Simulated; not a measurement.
# K4Cu4O4, a composed functional: a self-consistent calculation at fixed positions

Program: an electronic-structure code (development build), plane waves with its own PAW datasets. The cell is a slab in vacuum. It was generated, and needn't be a real material.

## Input

Lengths are in Å, energies in eV and positions fractional. Keys for the starting density, mixing and convergence are left out.

```yaml
crystal:
  lattice:
    - [7.19282, 0.0, 0.0]
    - [1.950352, 5.103951, 0.0]
    - [0.0, 0.0, 21.9015045]
  atoms:
    - { symbol: K, position: [0.160476, 0.474195, 0.6056805] }
    - { symbol: K, position: [0.840872, 0.186042, 0.61013227] }
    - { symbol: K, position: [0.787395, 0.681898, 0.47132891] }
    - { symbol: K, position: [0.187582, 0.005079, 0.48911547] }
    - { symbol: Cu, position: [0.479969, 0.884689, 0.61189881], spin: 1.0 }
    - { symbol: Cu, position: [0.777514, 0.222709, 0.38810119], spin: 1.0 }
    - { symbol: Cu, position: [0.514555, 0.311506, 0.48048129], spin: 1.0 }
    - { symbol: Cu, position: [0.219453, 0.452768, 0.39267632], spin: 1.0 }
    - { symbol: O, position: [0.167351, 0.039017, 0.59607302] }
    - { symbol: O, position: [0.811834, 0.656319, 0.60238632] }
    - { symbol: O, position: [0.794162, 0.191533, 0.49364665] }
    - { symbol: O, position: [0.179496, 0.495683, 0.48292339] }
kpoints:
  mp_grid: { grid: [3, 4, 1], shift: [0.5, 0.5, 0.0] }
magnetization:
  spin_polarized: true
scf:
  occupations: { method: fermi_dirac }
hamiltonian:
  pseudopotentials: { kind: paw }
  xc: { exchange: rpw86, correlation: lda }
efield:
  axis: 3
  dipole_correction: true
basis:
  ecutwfc: 420
```

## Result

- Free energy: -35368.2069 eV per cell, -2947.3506 eV per atom (its zero depends on the PAW datasets)
- Energy extrapolated to zero smearing: -35368.0796 eV per cell
- Valence electrons: 136
- k-points at the start of the run: 6
- Spin: collinear
- Total spin moment of the cell: about 0.8 μB

Electrons near each atom are the smooth valence density's integral over a sphere (radii in Å: K 1.40, Cu 1.40, O 0.95). The spheres may overlap, only waves up to 11 Å⁻¹ are summed, and the values aren't ionic charges. The spin moments are the program's own, from other spheres that don't overlap.

| Atom | Electrons | Spin moment, μB |
|---|---|---|
| K 1 | 7.97 | 0.00 |
| K 2 | 7.99 | 0.01 |
| K 3 | 7.87 | 0.00 |
| K 4 | 7.95 | 0.00 |
| Cu 5 | 18.10 | 0.14 |
| Cu 6 | 18.05 | 0.00 |
| Cu 7 | 18.45 | 0.00 |
| Cu 8 | 18.18 | 0.00 |
| O 9 | 5.56 | 0.18 |
| O 10 | 5.45 | 0.37 |
| O 11 | 5.53 | 0.01 |
| O 12 | 5.51 | 0.00 |

Long-wave Fourier components of the smooth valence density, as its integral over the cell times exp(-iG·r), in electrons:

| h k l | d, Å | Re | Im |
|---|---|---|---|
| 0 0 1 | 21.901 | -115 | 0.97 |
| 0 0 2 | 10.951 | 63.7 | 0.51 |
| 0 0 3 | 7.301 | -5.84 | -5.40 |
| 1 0 0 | 6.719 | -6.52 | 0.51 |
| 1 0 1 | 6.423 | 8.66 | -6.29 |
| 1 0 -1 | 6.423 | 4.45 | 5.71 |
| 1 0 2 | 5.727 | -9.96 | 8.08 |
| 1 0 -2 | 5.727 | -3.43 | -8.19 |
| 0 0 4 | 5.475 | -32.3 | 12.7 |
| 0 1 0 | 5.104 | -8.30 | -29.8 |
| 1 1 0 | 5.018 | 2.57 | 12.4 |
| 0 1 1 | 4.971 | -11.8 | 42.9 |
| 0 1 -1 | 4.971 | 27.4 | 9.64 |
| 1 0 3 | 4.944 | 10.1 | -4.83 |

This state isn't known to be the ground state.
